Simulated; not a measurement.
# Ni2Mn4O8, a composed functional: a self-consistent calculation at fixed positions

Program: an electronic-structure code (development build), plane waves with its own PAW datasets. The cell is a known structure type with other elements put in, at an estimated volume. It was generated, and needn't be a real material.

## Input

Lengths are in Å, energies in eV and positions fractional. Keys for the starting density, mixing and convergence are left out.

```yaml
crystal:
  lattice:
    - [0.0, 4.14663893, 4.14663893]
    - [4.14663893, 0.0, 4.14663893]
    - [4.14663893, 4.14663893, 0.0]
  atoms:
    - { symbol: Ni, position: [0.375, 0.375, 0.375] }
    - { symbol: Ni, position: [0.625, 0.625, 0.625] }
    - { symbol: Mn, position: [0.0, 0.0, 0.5] }
    - { symbol: Mn, position: [0.0, 0.5, 0.0] }
    - { symbol: Mn, position: [0.0, 0.0, 0.0] }
    - { symbol: Mn, position: [0.5, 0.0, 0.0] }
    - { symbol: O, position: [0.2386, 0.2385, 0.2385] }
    - { symbol: O, position: [0.2156, 0.7615, 0.7614] }
    - { symbol: O, position: [0.2385, 0.2386, 0.7844] }
    - { symbol: O, position: [0.7615, 0.2156, 0.7615] }
    - { symbol: O, position: [0.7844, 0.2385, 0.2385] }
    - { symbol: O, position: [0.7615, 0.7614, 0.7615] }
    - { symbol: O, position: [0.2385, 0.7844, 0.2386] }
    - { symbol: O, position: [0.7614, 0.7615, 0.2156] }
kpoints:
  mp_grid: { grid: [4, 4, 4], shift: [0.0, 0.0, 0.0] }
magnetization:
  spin_polarized: false
scf:
  occupations: { method: fermi_dirac, width: 0.0126 }
  lower_state_search: "off"
hamiltonian:
  pseudopotentials: { kind: paw }
  xc: { exchange: { b88: 0.7, rpw86: 0.3 }, correlation: lyp }
basis:
  ecutwfc: 420
```

## Result

- Free energy: -31917.2614 eV per cell, -2279.8044 eV per atom (its zero depends on the PAW datasets)
- Energy extrapolated to zero smearing: -31917.2507 eV per cell
- Valence electrons: 144
- k-points at the start of the run: 13
- Spin: not polarised

Electrons near each atom are the smooth valence density's integral over a sphere (radii in Å: Ni 1.38, Mn 1.40, O 0.95). The spheres may overlap, only waves up to 11 Å⁻¹ are summed, and the values aren't ionic charges.

| Atom | Electrons |
|---|---|
| Ni 1 | 17.80 |
| Ni 2 | 17.80 |
| Mn 3 | 15.28 |
| Mn 4 | 15.28 |
| Mn 5 | 15.28 |
| Mn 6 | 15.28 |
| O 7 | 5.70 |
| O 8 | 5.70 |
| O 9 | 5.70 |
| O 10 | 5.70 |
| O 11 | 5.70 |
| O 12 | 5.70 |
| O 13 | 5.70 |
| O 14 | 5.70 |

Long-wave Fourier components of the smooth valence density, as its integral over the cell times exp(-iG·r), in electrons:

| h k l | d, Å | Re | Im |
|---|---|---|---|
| 0 0 1 | 4.788 | 7.50 | 0.00 |
| 0 1 0 | 4.788 | 7.50 | 0.00 |
| 1 0 0 | 4.788 | 7.50 | 0.00 |
| 1 1 1 | 4.788 | -7.50 | 0.00 |
| 0 1 -1 | 2.932 | 27.5 | 0.00 |
| 1 0 -1 | 2.932 | 27.5 | 0.00 |
| 1 1 2 | 2.932 | -27.5 | 0.00 |
| 1 2 1 | 2.932 | -27.5 | 0.00 |
| 1 -1 0 | 2.932 | 27.5 | 0.00 |
| 2 1 1 | 2.932 | -27.5 | 0.00 |
| 0 1 2 | 2.501 | 34.6 | 0.00 |
| 0 2 1 | 2.501 | 34.6 | 0.00 |
| 1 0 2 | 2.501 | 34.6 | 0.00 |
| 1 1 -1 | 2.501 | -34.6 | 0.00 |

This state isn't known to be the ground state.
